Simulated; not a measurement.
# CsTa3O10Ca2, PBE: a self-consistent calculation at fixed positions

Program: an electronic-structure code (development build), plane waves with its own PAW datasets. The cell is disordered. It was generated, and needn't be a real material.

## Input

Lengths are in Å, energies in eV and positions fractional. Keys for the starting density, mixing and convergence are left out.

```yaml
crystal:
  lattice:
    - [5.993145, 1.16976, -2.074942]
    - [1.393699, 6.411102, 0.09098]
    - [0.433187, -0.632752, 6.192307]
  atoms:
    - { symbol: Cs, position: [0.030706, 0.215297, 0.983246] }
    - { symbol: Ta, position: [0.50888, 0.488694, 0.622077] }
    - { symbol: Ta, position: [0.696534, 0.594332, 0.277886] }
    - { symbol: Ta, position: [0.168308, 0.277232, 0.526075] }
    - { symbol: O, position: [0.230626, 0.893829, 0.575318] }
    - { symbol: O, position: [0.426071, 0.330412, 0.258785] }
    - { symbol: O, position: [0.429109, 0.246999, 0.876976] }
    - { symbol: O, position: [0.472733, 0.729754, 0.916902] }
    - { symbol: O, position: [0.705785, 0.70791, 0.815921] }
    - { symbol: O, position: [0.369008, 0.966349, 0.351288] }
    - { symbol: O, position: [0.452592, 0.487828, 0.978297] }
    - { symbol: O, position: [0.653245, 0.889604, 0.056254] }
    - { symbol: Ca, position: [0.155849, 0.699087, 0.196185] }
    - { symbol: Ca, position: [0.732801, 0.962826, 0.581166] }
    - { symbol: O, position: [0.651086, 0.255518, 0.140107] }
    - { symbol: O, position: [0.875526, 0.03911, 0.293291] }
kpoints:
  mp_grid: { grid: [3, 3, 3], shift: [0.0, 0.5, 0.5] }
magnetization:
  spin_polarized: false
scf:
  occupations: { method: fermi_dirac }
  lower_state_search: "off"
hamiltonian:
  pseudopotentials: { kind: paw }
  xc: pbe
basis:
  ecutwfc: 420
```

## Result

- Free energy: -44748.1887 eV per cell, -2796.7618 eV per atom (its zero depends on the PAW datasets)
- Energy extrapolated to zero smearing: -44747.9884 eV per cell
- Valence electrons: 128
- k-points at the start of the run: 14
- Spin: not polarised

Electrons near each atom are the smooth valence density's integral over a sphere (radii in Å: Cs 1.40, Ta 1.40, O 0.95, Ca 1.40). The spheres may overlap, only waves up to 11 Å⁻¹ are summed, and the values aren't ionic charges.

| Atom | Electrons |
|---|---|
| Cs 1 | 6.77 |
| Ta 2 | 10.90 |
| Ta 3 | 10.91 |
| Ta 4 | 10.81 |
| O 5 | 5.40 |
| O 6 | 5.46 |
| O 7 | 5.46 |
| O 8 | 5.50 |
| O 9 | 5.48 |
| O 10 | 5.48 |
| O 11 | 5.59 |
| O 12 | 5.37 |
| Ca 13 | 8.51 |
| Ca 14 | 8.52 |
| O 15 | 5.48 |
| O 16 | 5.46 |

Long-wave Fourier components of the smooth valence density, as its integral over the cell times exp(-iG·r), in electrons:

| h k l | d, Å | Re | Im |
|---|---|---|---|
| 0 1 0 | 6.092 | -5.28 | -0.62 |
| 0 0 1 | 5.999 | -3.04 | -11.1 |
| 1 0 0 | 5.774 | -26.4 | 2.60 |
| 1 1 0 | 5.260 | 4.94 | -2.42 |
| 1 0 -1 | 4.857 | -10.4 | 14.5 |
| 1 1 -1 | 4.454 | -0.73 | 7.88 |
| 0 1 1 | 4.349 | -6.23 | 1.78 |
| 0 1 -1 | 4.203 | -6.84 | 4.81 |
| 1 0 1 | 3.697 | -5.25 | 1.06 |
| 1 1 1 | 3.593 | 7.42 | -1.24 |
| 1 -1 0 | 3.587 | 23.7 | 5.43 |
| 1 -1 -1 | 3.366 | 4.56 | -7.71 |
| 1 2 0 | 3.224 | 2.01 | 4.33 |
| 2 1 -1 | 3.098 | 5.48 | 5.04 |

This state isn't known to be the ground state.
